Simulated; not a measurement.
# Rh2N2, r2SCAN: a self-consistent calculation at fixed positions

Program: an electronic-structure code (development build), plane waves with its own PAW datasets. The cell is a known structure type with other elements put in, at an estimated volume. It was generated, and needn't be a real material.

## Input

Lengths are in Å, energies in eV and positions fractional. Keys for the starting density, mixing and convergence are left out.

```yaml
crystal:
  lattice:
    - [1.45538896, 2.52080248, 0.0]
    - [-1.45538896, 2.52080248, 0.0]
    - [0.0, 0.0, 7.56114784]
  atoms:
    - { symbol: Rh, position: [0.0, 0.0, 0.5] }
    - { symbol: Rh, position: [0.3333, 0.3334, 0.0] }
    - { symbol: "N", position: [0.0, 0.0, 0.0] }
    - { symbol: "N", position: [0.3333, 0.3334, 0.5] }
kpoints:
  mp_grid: { grid: [7, 7, 3], shift: [0.0, 0.0, 0.0] }
magnetization:
  spin_polarized: false
scf:
  occupations: { method: fermi_dirac }
  lower_state_search: "off"
hamiltonian:
  pseudopotentials: { kind: paw }
  xc: r2scan
basis:
  ecutwfc: 500
```

## Result

- Free energy: -13591.9357 eV per cell, -3397.9839 eV per atom (its zero depends on the PAW datasets)
- Energy extrapolated to zero smearing: -13591.9176 eV per cell
- Valence electrons: 44
- k-points at the start of the run: 32
- Spin: not polarised

Electrons near each atom are the smooth valence density's integral over a sphere (radii in Å: Rh 1.40, N 1.02). The spheres may overlap, only waves up to 11 Å⁻¹ are summed, and the values aren't ionic charges.

| Atom | Electrons |
|---|---|
| Rh 1 | 18.33 |
| Rh 2 | 18.33 |
| N 3 | 5.98 |
| N 4 | 5.98 |

Long-wave Fourier components of the smooth valence density, as its integral over the cell times exp(-iG·r), in electrons:

| h k l | d, Å | Re | Im |
|---|---|---|---|
| 0 0 2 | 3.781 | 32.3 | 0.00 |
| 0 1 0 | 2.521 | 6.05 | -10.5 |
| 1 0 0 | 2.521 | 6.06 | -10.5 |
| 1 1 0 | 2.521 | 6.06 | 10.5 |
| 0 1 1 | 2.391 | -8.78 | -5.07 |
| 0 1 -1 | 2.391 | -8.78 | -5.07 |
| 1 0 1 | 2.391 | -8.78 | -5.07 |
| 1 0 -1 | 2.391 | -8.78 | -5.07 |
| 1 1 1 | 2.391 | -8.78 | 5.07 |
| 1 1 -1 | 2.391 | -8.78 | 5.07 |
| 0 1 2 | 2.097 | 4.75 | -8.23 |
| 0 1 -2 | 2.097 | 4.75 | -8.23 |
| 1 1 2 | 2.097 | 4.75 | 8.23 |
| 1 1 -2 | 2.097 | 4.75 | 8.23 |

This state isn't known to be the ground state.
